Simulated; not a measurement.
# OC3SnNH9, revPBE: a self-consistent calculation at fixed positions

Program: an electronic-structure code (development build), plane waves with its own PAW datasets. The system is an isolated atom, molecule or cluster in a periodic box.

## Input

Lengths are in Å, energies in eV and positions fractional. Keys for the starting density, mixing and convergence are left out.

```yaml
crystal:
  lattice:
    - [16.545629, 0.0, 0.0]
    - [0.0, 14.503509, 0.0]
    - [0.0, 0.0, 13.547686]
  atoms:
    - { symbol: O, position: [0.399482996, 0.555881738, 0.379200215] }
    - { symbol: C, position: [0.427620751, 0.510169432, 0.473560153] }
    - { symbol: C, position: [0.494308359, 0.576833844, 0.519017713] }
    - { symbol: Sn, position: [0.384856141, 0.407192635, 0.519449472] }
    - { symbol: C, position: [0.58031484, 0.524711426, 0.500175453] }
    - { symbol: "N", position: [0.637450366, 0.587047247, 0.535830863] }
    - { symbol: H, position: [0.395561187, 0.622855866, 0.382714117] }
    - { symbol: H, position: [0.499605812, 0.645790167, 0.494311634] }
    - { symbol: H, position: [0.476776782, 0.571351168, 0.599174098] }
    - { symbol: H, position: [0.310492, 0.354209833, 0.451165702] }
    - { symbol: H, position: [0.416534157, 0.369765582, 0.620799785] }
    - { symbol: H, position: [0.584754362, 0.516415617, 0.425441161] }
    - { symbol: H, position: [0.576800843, 0.466556275, 0.538128061] }
    - { symbol: H, position: [0.662694437, 0.553536424, 0.600279997] }
    - { symbol: H, position: [0.689508, 0.584122291, 0.489777467] }
kpoints:
  mp_grid: { grid: [1, 1, 1], shift: [0.0, 0.0, 0.0] }
magnetization:
  spin_polarized: false
scf:
  occupations: { method: fermi_dirac }
  lower_state_search: "off"
hamiltonian:
  pseudopotentials: { kind: paw }
  xc: revpbe
basis:
  ecutwfc: 420
```

## Result

- Free energy: -7878.5309 eV per cell, -525.2354 eV per atom (its zero depends on the PAW datasets)
- Energy extrapolated to zero smearing: -7878.5309 eV per cell
- Valence electrons: 46
- k-points at the start of the run: 1
- Spin: not polarised

Electrons near each atom are the smooth valence density's integral over a sphere (radii in Å: O 0.95, C 1.06, Sn 1.40, N 1.02, H 0.66). The spheres may overlap, only waves up to 11 Å⁻¹ are summed, and the values aren't ionic charges.

| Atom | Electrons |
|---|---|
| O 1 | 5.86 |
| C 2 | 4.30 |
| C 3 | 4.47 |
| Sn 4 | 13.05 |
| C 5 | 4.96 |
| N 6 | 5.45 |
| H 7 | 1.03 |
| H 8 | 0.92 |
| H 9 | 0.85 |
| H 10 | 0.64 |
| H 11 | 0.72 |
| H 12 | 0.98 |
| H 13 | 1.03 |
| H 14 | 0.87 |
| H 15 | 0.90 |

Long-wave Fourier components of the smooth valence density, as its integral over the cell times exp(-iG·r), in electrons:

| h k l | d, Å | Re | Im |
|---|---|---|---|
| 1 0 0 | 16.546 | -35.7 | -8.30 |
| 0 1 0 | 14.504 | -39.5 | 0.90 |
| 0 0 1 | 13.548 | -41.8 | -1.00 |
| 1 1 0 | 10.906 | 23.8 | 5.15 |
| 1 -1 0 | 10.906 | 37.9 | 7.91 |
| 1 0 1 | 10.482 | 29.4 | 7.82 |
| 1 0 -1 | 10.482 | 35.4 | 6.00 |
| 0 1 1 | 9.900 | 37.7 | 1.00 |
| 0 1 -1 | 9.900 | 34.0 | -1.58 |
| 1 1 1 | 8.496 | -19.8 | -7.79 |
| 1 1 -1 | 8.496 | -22.2 | -1.15 |
| 1 -1 1 | 8.496 | -30.6 | -5.25 |
| 1 -1 -1 | 8.496 | -39.3 | -7.22 |
| 2 0 0 | 8.273 | 12.4 | 13.1 |

This state isn't known to be the ground state.
